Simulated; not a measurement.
# PtK2Br6, PBE: a self-consistent calculation at fixed positions

Program: an electronic-structure code (development build), plane waves with its own PAW datasets. The cell matches entry 5910135 of the Crystallography Open Database, at 1.024 times its volume per atom.

## Input

Lengths are in Å, energies in eV and positions fractional. Keys for the starting density, mixing and convergence are left out.

```yaml
crystal:
  lattice:
    - [0.0, 5.21532, 5.21532]
    - [5.21532, 0.0, 5.21532]
    - [5.21532, 5.21532, 0.0]
  atoms:
    - { symbol: Pt, position: [0.0, 0.0, 0.0] }
    - { symbol: K, position: [0.25, 0.25, 0.25] }
    - { symbol: K, position: [0.75, 0.75, 0.75] }
    - { symbol: Br, position: [0.76, 0.24, 0.24] }
    - { symbol: Br, position: [0.24, 0.76, 0.24] }
    - { symbol: Br, position: [0.24, 0.76, 0.76] }
    - { symbol: Br, position: [0.76, 0.24, 0.76] }
    - { symbol: Br, position: [0.24, 0.24, 0.76] }
    - { symbol: Br, position: [0.76, 0.76, 0.24] }
kpoints:
  mp_grid: { grid: [3, 3, 3], shift: [0.0, 0.0, 0.0] }
magnetization:
  spin_polarized: false
scf:
  occupations: { method: fermi_dirac, width: 0.0355 }
  lower_state_search: "off"
hamiltonian:
  pseudopotentials: { kind: paw }
  xc: pbe
basis:
  ecutwfc: 420
```

## Result

- Free energy: -32306.6674 eV per cell, -3589.6297 eV per atom (its zero depends on the PAW datasets)
- Energy extrapolated to zero smearing: -32306.6674 eV per cell
- Valence electrons: 78
- k-points at the start of the run: 4
- Spin: not polarised

Electrons near each atom are the smooth valence density's integral over a sphere (radii in Å: Pt 1.40, K 1.40, Br 1.40). The spheres may overlap, only waves up to 11 Å⁻¹ are summed, and the values aren't ionic charges.

| Atom | Electrons |
|---|---|
| Pt 1 | 16.98 |
| K 2 | 7.78 |
| K 3 | 7.78 |
| Br 4 | 6.07 |
| Br 5 | 6.07 |
| Br 6 | 6.07 |
| Br 7 | 6.07 |
| Br 8 | 6.07 |
| Br 9 | 6.07 |

Long-wave Fourier components of the smooth valence density, as its integral over the cell times exp(-iG·r), in electrons:

| h k l | d, Å | Re | Im |
|---|---|---|---|
| 0 0 1 | 6.022 | 17.7 | 0.00 |
| 0 1 0 | 6.022 | 17.7 | 0.00 |
| 1 0 0 | 6.022 | 17.7 | 0.00 |
| 1 1 1 | 6.022 | 17.7 | 0.00 |
| 0 1 1 | 5.215 | 11.3 | 0.00 |
| 1 0 1 | 5.215 | 11.3 | 0.00 |
| 1 1 0 | 5.215 | 11.3 | 0.00 |
| 0 1 -1 | 3.688 | 16.5 | 0.00 |
| 1 0 -1 | 3.688 | 16.5 | 0.00 |
| 1 1 2 | 3.688 | 16.5 | 0.00 |
| 1 -1 0 | 3.688 | 16.5 | 0.00 |
| 1 2 1 | 3.688 | 16.5 | 0.00 |
| 2 1 1 | 3.688 | 16.5 | 0.00 |
| 0 1 2 | 3.145 | 10.8 | 0.00 |

This state isn't known to be the ground state.
